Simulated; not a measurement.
# SrS3Mg, a composed functional: a self-consistent calculation at fixed positions

Program: an electronic-structure code (development build), plane waves with its own PAW datasets. The cell is a known structure type with other elements put in, at an estimated volume. It was generated, and needn't be a real material.

## Input

Lengths are in Å, energies in eV and positions fractional. Keys for the starting density, mixing and convergence are left out.

```yaml
crystal:
  lattice:
    - [0.0, 4.515342, 0.0]
    - [4.515342, 0.0, 0.0]
    - [2.257671, 2.257671, -6.079992]
  atoms:
    - { symbol: Sr, position: [0.0, 0.0, 0.0] }
    - { symbol: S, position: [0.6108, 0.6108, 0.7784] }
    - { symbol: S, position: [0.3892, 0.3892, 0.2216] }
    - { symbol: S, position: [0.75, 0.25, 0.5] }
    - { symbol: Mg, position: [0.25, 0.75, 0.5] }
kpoints:
  mp_grid: { grid: [3, 3, 2], shift: [0, 0, 0] }
magnetization:
  spin_polarized: false
scf:
  occupations: { method: gaussian, width: 0.0741 }
hamiltonian:
  pseudopotentials: { kind: paw }
  xc:
    exchange: pbe
    correlation: pbe
    exx: { coeff: 0.211, omega: 0.321 }
basis:
  ecutwfc: 420
```

## Result

The hybrid ran on the mesh above. Its free energy and density were then corrected to a 4×4×3 mesh, by adding the change that a PBE run showed between the two meshes.

- Free energy: -8179.7961 eV per cell, -1635.9592 eV per atom (its zero depends on the PAW datasets)
- Valence electrons: 38
- k-points at the start of the run: 8
- Spin: not polarised

Electrons near each atom are the smooth valence density's integral over a sphere (radii in Å: Sr 1.40, S 1.32, Mg 1.40). The spheres may overlap, only waves up to 11 Å⁻¹ are summed, and the values aren't ionic charges.

| Atom | Electrons |
|---|---|
| Sr 1 | 7.89 |
| S 2 | 5.14 |
| S 3 | 5.14 |
| S 4 | 5.09 |
| Mg 5 | 8.62 |

Long-wave Fourier components of the smooth valence density, as its integral over the cell times exp(-iG·r), in electrons:

| h k l | d, Å | Re | Im |
|---|---|---|---|
| 0 0 1 | 6.080 | -4.29 | 0.00 |
| 0 1 0 | 4.233 | 0.08 | 3.86 |
| 0 1 1 | 4.233 | 0.08 | -3.86 |
| 1 0 0 | 4.233 | 0.08 | -3.86 |
| 1 0 1 | 4.233 | 0.08 | 3.86 |
| 1 1 1 | 3.193 | 0.59 | 0.00 |
| 1 -1 0 | 3.193 | 0.59 | 0.00 |
| 0 0 2 | 3.040 | 9.32 | 0.00 |
| 0 1 2 | 3.016 | 7.21 | 4.46 |
| 0 1 -1 | 3.016 | 7.21 | -4.47 |
| 1 0 2 | 3.016 | 7.21 | -4.46 |
| 1 0 -1 | 3.016 | 7.21 | 4.47 |
| 1 1 0 | 2.827 | 14.2 | 0.00 |
| 1 1 2 | 2.827 | 14.2 | 0.00 |

This state isn't known to be the ground state.
